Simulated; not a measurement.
# Cs2NaVCl6, a composed functional: a self-consistent calculation at fixed positions

Program: an electronic-structure code (development build), plane waves with its own PAW datasets. The cell is strained, with displaced atoms. It was generated, and needn't be a real material.

## Input

Lengths are in Å, energies in eV and positions fractional. Keys for the starting density, mixing and convergence are left out.

```yaml
crystal:
  lattice:
    - [0.075576, 5.243122, 5.29285]
    - [5.36212, 0.06199, 5.306437]
    - [5.383113, 5.277701, 0.040997]
  atoms:
    - { symbol: Cs, position: [0.202309, 0.26792, 0.272393] }
    - { symbol: Cs, position: [0.770285, 0.753053, 0.70197] }
    - { symbol: Na, position: [0.472952, 0.538253, 0.48345] }
    - { symbol: V, position: [0.968186, 0.960954, 0.051137] }
    - { symbol: Cl, position: [0.240934, 0.809264, 0.738295] }
    - { symbol: Cl, position: [0.789082, 0.240022, 0.765322] }
    - { symbol: Cl, position: [0.704948, 0.224684, 0.274487] }
    - { symbol: Cl, position: [0.269427, 0.712387, 0.199354] }
    - { symbol: Cl, position: [0.781212, 0.770744, 0.264487] }
    - { symbol: Cl, position: [0.208893, 0.236079, 0.74789] }
kpoints:
  mp_grid: { grid: [3, 3, 3], shift: [0.0, 0.0, 0.5] }
magnetization:
  spin_polarized: false
scf:
  occupations: { method: fermi_dirac }
  lower_state_search: "off"
hamiltonian:
  pseudopotentials: { kind: paw }
  xc:
    exchange: { pbe: { weight: 1.0, kappa: 1.255, mu: 0.2272 } }
    correlation: lda
basis:
  ecutwfc: 420
```

## Result

- Free energy: -22569.5081 eV per cell, -2256.9508 eV per atom (its zero depends on the PAW datasets)
- Energy extrapolated to zero smearing: -22569.3281 eV per cell
- Valence electrons: 82
- k-points at the start of the run: 14
- Spin: not polarised

Electrons near each atom are the smooth valence density's integral over a sphere (radii in Å: Cs 1.40, Na 1.40, V 1.40, Cl 1.28). The spheres may overlap, only waves up to 11 Å⁻¹ are summed, and the values aren't ionic charges.

| Atom | Electrons |
|---|---|
| Cs 1 | 6.72 |
| Cs 2 | 6.72 |
| Na 3 | 8.20 |
| V 4 | 12.23 |
| Cl 5 | 6.27 |
| Cl 6 | 6.26 |
| Cl 7 | 6.26 |
| Cl 8 | 6.29 |
| Cl 9 | 6.48 |
| Cl 10 | 6.26 |

Long-wave Fourier components of the smooth valence density, as the integral over the cell of the density times exp(-iG·r), in electrons:

| h k l | d, Å | Re | Im |
|---|---|---|---|
| 1 1 1 | 6.166 | 15.8 | 1.28 |
| 0 0 1 | 6.103 | 0.29 | -3.99 |
| 0 1 0 | 6.070 | 5.92 | 3.90 |
| 1 0 0 | 6.050 | 7.97 | 0.65 |
| 0 1 1 | 5.334 | 17.4 | 1.75 |
| 1 1 0 | 5.279 | 16.8 | 4.10 |
| 1 0 1 | 5.229 | 17.6 | 1.02 |
| 1 2 1 | 3.771 | 16.5 | 5.22 |
| 1 1 2 | 3.768 | 16.0 | -1.21 |
| 1 0 -1 | 3.733 | 14.0 | 0.17 |
| 2 1 1 | 3.724 | 16.8 | 8.56 |
| 0 1 -1 | 3.705 | 13.2 | 0.36 |
| 1 -1 0 | 3.700 | 15.7 | 4.69 |
| 1 2 2 | 3.235 | 5.04 | 2.38 |

This state isn't known to be the ground state.
